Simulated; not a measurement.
# F8, PBE: a self-consistent calculation at fixed positions

Program: an electronic-structure code (development build), plane waves with its own PAW datasets. The cell is a known structure type with other elements put in, then strained and with its atoms displaced. It was generated, and needn't be a real material.

## Input

Lengths are in Å, energies in eV and positions fractional. Keys for the starting density, mixing and convergence are left out.

```yaml
crystal:
  lattice:
    - [5.332768, -0.003821, -0.012277]
    - [-2.255823, 4.389328, 0.025118]
    - [-2.263172, 1.626569, 4.102123]
  atoms:
    - { symbol: F, position: [0.755392, 0.632883, 0.249513] }
    - { symbol: F, position: [0.735937, 0.873241, 0.613288] }
    - { symbol: F, position: [0.748096, 0.255409, 0.875443] }
    - { symbol: F, position: [0.242362, 0.372331, 0.750814] }
    - { symbol: F, position: [0.251404, 0.124455, 0.38101] }
    - { symbol: F, position: [0.253635, 0.761716, 0.119317] }
    - { symbol: F, position: [0.99833, 0.996584, 0.996998] }
    - { symbol: F, position: [0.491776, 0.49585, 0.497639] }
kpoints:
  mp_grid: { grid: [4, 5, 5], shift: [0.0, 0.0, 0.0] }
magnetization:
  spin_polarized: false
scf:
  occupations: { method: fermi_dirac }
  lower_state_search: "off"
hamiltonian:
  pseudopotentials: { kind: paw }
  xc: pbe
basis:
  ecutwfc: 420
```

## Result

- Free energy: -6438.3944 eV per cell, -804.7993 eV per atom (its zero depends on the PAW datasets)
- Energy extrapolated to zero smearing: -6438.2467 eV per cell
- Valence electrons: 56
- k-points at the start of the run: 51
- Spin: not polarised

Electrons near each atom are the smooth valence density's integral over a sphere (radii in Å: F 0.96). The spheres may overlap, only waves up to 11 Å⁻¹ are summed, and the values aren't ionic charges.

| Atom | Electrons |
|---|---|
| F 1 | 6.35 |
| F 2 | 6.35 |
| F 3 | 6.35 |
| F 4 | 6.35 |
| F 5 | 6.35 |
| F 6 | 6.35 |
| F 7 | 6.28 |
| F 8 | 6.28 |

Long-wave Fourier components of the smooth valence density, as its integral over the cell times exp(-iG·r), in electrons:

| h k l | d, Å | Re | Im |
|---|---|---|---|
| 1 0 0 | 4.528 | -0.30 | -0.26 |
| 0 0 1 | 4.090 | -0.25 | 0.01 |
| 1 -1 -1 | 4.080 | -0.17 | -0.30 |
| 0 1 0 | 4.071 | 0.50 | 0.15 |
| 0 1 1 | 3.643 | 16.1 | -0.29 |
| 1 0 -1 | 3.614 | 15.4 | 0.07 |
| 1 -1 0 | 3.602 | 15.3 | -0.04 |
| 1 0 1 | 2.667 | 6.11 | 0.09 |
| 1 1 0 | 2.662 | 4.42 | -0.33 |
| 2 -1 -1 | 2.651 | 5.91 | 0.35 |
| 1 -1 -2 | 2.480 | -3.89 | -0.39 |
| 1 -2 -1 | 2.467 | -4.02 | -0.90 |
| 0 1 -1 | 2.462 | -4.55 | 0.61 |
| 1 1 1 | 2.305 | 1.29 | -0.31 |

This state isn't known to be the ground state.
